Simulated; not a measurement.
# Mn2Ir2, HSE06: a self-consistent calculation at fixed positions

Program: an electronic-structure code (development build), plane waves with its own PAW datasets. The cell matches entry 1537920 of the Crystallography Open Database, at 0.981 times its volume per atom.

## Input

Lengths are in Å, energies in eV and positions fractional. Keys for the starting density, mixing and convergence are left out.

```yaml
crystal:
  lattice:
    - [3.829807, 0.0, 0.0]
    - [0.0, 3.829807, 0.0]
    - [0.0, 0.0, 3.619193]
  atoms:
    - { symbol: Mn, position: [0.0, 0.5, 0.5], spin: 4.5 }
    - { symbol: Mn, position: [0.5, 0.0, 0.5], spin: 4.5 }
    - { symbol: Ir, position: [0.0, 0.0, 0.0], spin: 1.0 }
    - { symbol: Ir, position: [0.5, 0.5, 0.0], spin: 1.0 }
kpoints:
  mp_grid: { grid: [5, 5, 5], shift: [0, 0, 0] }
magnetization:
  spin_polarized: true
scf:
  occupations: { method: fermi_dirac }
hamiltonian:
  pseudopotentials: { kind: paw }
  xc: hse06
basis:
  ecutwfc: 420
```

## Result

- Free energy: -31671.3543 eV per cell, -7917.8386 eV per atom (its zero depends on the PAW datasets)
- Energy extrapolated to zero smearing: -31671.3243 eV per cell
- Valence electrons: 64
- k-points at the start of the run: 18
- Spin: collinear
- Total spin moment of the cell: about 0.0 μB

Electrons near each atom are the smooth valence density's integral over a sphere (radii in Å: Mn 1.40, Ir 1.40). The spheres may overlap, only waves up to 11 Å⁻¹ are summed, and the values aren't ionic charges. The spin moments are the program's own, from other spheres that don't overlap.

| Atom | Electrons | Spin moment, μB |
|---|---|---|
| Mn 1 | 14.75 | -3.83 |
| Mn 2 | 14.75 | 3.83 |
| Ir 3 | 16.29 | 0.00 |
| Ir 4 | 16.29 | 0.00 |

Long-wave Fourier components of the smooth valence density, as its integral over the cell times exp(-iG·r), in electrons:

| h k l | d, Å | Re | Im |
|---|---|---|---|
| 0 0 1 | 3.619 | 0.47 | 0.00 |
| 1 1 0 | 2.708 | -1.52 | 0.00 |
| 1 -1 0 | 2.708 | -1.52 | 0.00 |
| 1 1 1 | 2.168 | 29.1 | 0.00 |
| 1 1 -1 | 2.168 | 29.1 | 0.00 |
| 1 -1 1 | 2.168 | 29.1 | 0.00 |
| 1 -1 -1 | 2.168 | 29.1 | 0.00 |
| 0 2 0 | 1.915 | 24.7 | 0.00 |
| 2 0 0 | 1.915 | 24.7 | 0.00 |
| 0 0 2 | 1.810 | 22.6 | 0.00 |
| 0 2 1 | 1.693 | -4.43 | 0.00 |
| 0 2 -1 | 1.693 | -4.43 | 0.00 |
| 2 0 1 | 1.693 | -4.43 | 0.00 |
| 2 0 -1 | 1.693 | -4.43 | 0.00 |

This state isn't known to be the ground state.
